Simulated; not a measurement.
# Lu2Ba2Si2, r2SCAN: a self-consistent calculation at fixed positions

Program: an electronic-structure code (development build), plane waves with its own PAW datasets. The cell is a known structure type with other elements put in, at an estimated volume. It was generated, and needn't be a real material.

## Input

Lengths are in Å, energies in eV and positions fractional. Keys for the starting density, mixing and convergence are left out.

```yaml
crystal:
  lattice:
    - [4.65082, 0.0, 0.0]
    - [0.0, 4.65082, 0.0]
    - [0.0, 0.0, 8.185443]
  atoms:
    - { symbol: Lu, position: [0.0, 0.0, 0.0] }
    - { symbol: Lu, position: [0.5, 0.5, 0.0] }
    - { symbol: Ba, position: [0.5, 0.0, 0.668] }
    - { symbol: Ba, position: [0.0, 0.5, 0.332] }
    - { symbol: Si, position: [0.5, 0.0, 0.1905] }
    - { symbol: Si, position: [0.0, 0.5, 0.8095] }
kpoints:
  mp_grid: { grid: [4, 4, 3], shift: [0.0, 0.0, 0.5] }
magnetization:
  spin_polarized: false
scf:
  occupations: { method: fermi_dirac }
  lower_state_search: "off"
hamiltonian:
  pseudopotentials: { kind: paw }
  xc: r2scan
basis:
  ecutwfc: 500
```

## Result

- Free energy: -42697.1989 eV per cell, -7116.1998 eV per atom (its zero depends on the PAW datasets)
- Energy extrapolated to zero smearing: -42697.1152 eV per cell
- Valence electrons: 78
- k-points at the start of the run: 12
- Spin: not polarised

Electrons near each atom are the smooth valence density's integral over a sphere (radii in Å: Lu 1.40, Ba 1.40, Si 1.40). The spheres may overlap, only waves up to 11 Å⁻¹ are summed, and the values aren't ionic charges.

| Atom | Electrons |
|---|---|
| Lu 1 | 23.05 |
| Lu 2 | 23.05 |
| Ba 3 | 7.41 |
| Ba 4 | 7.41 |
| Si 5 | 3.39 |
| Si 6 | 3.39 |

Long-wave Fourier components of the smooth valence density, as its integral over the cell times exp(-iG·r), in electrons:

| h k l | d, Å | Re | Im |
|---|---|---|---|
| 0 0 1 | 8.185 | 41.4 | 0.00 |
| 0 0 2 | 4.093 | 31.1 | 0.00 |
| 0 1 1 | 4.044 | 0.00 | 5.11 |
| 0 1 -1 | 4.044 | 0.00 | -5.11 |
| 1 0 1 | 4.044 | 0.00 | -5.11 |
| 1 0 -1 | 4.044 | 0.00 | 5.11 |
| 1 1 0 | 3.289 | 25.2 | 0.00 |
| 1 -1 0 | 3.289 | 25.2 | 0.00 |
| 0 1 2 | 3.072 | 0.00 | -7.78 |
| 0 1 -2 | 3.072 | 0.00 | 7.78 |
| 1 0 2 | 3.072 | 0.00 | 7.78 |
| 1 0 -2 | 3.072 | 0.00 | -7.78 |
| 1 1 1 | 3.052 | 37.3 | 0.00 |
| 1 1 -1 | 3.052 | 37.3 | 0.00 |

This state isn't known to be the ground state.
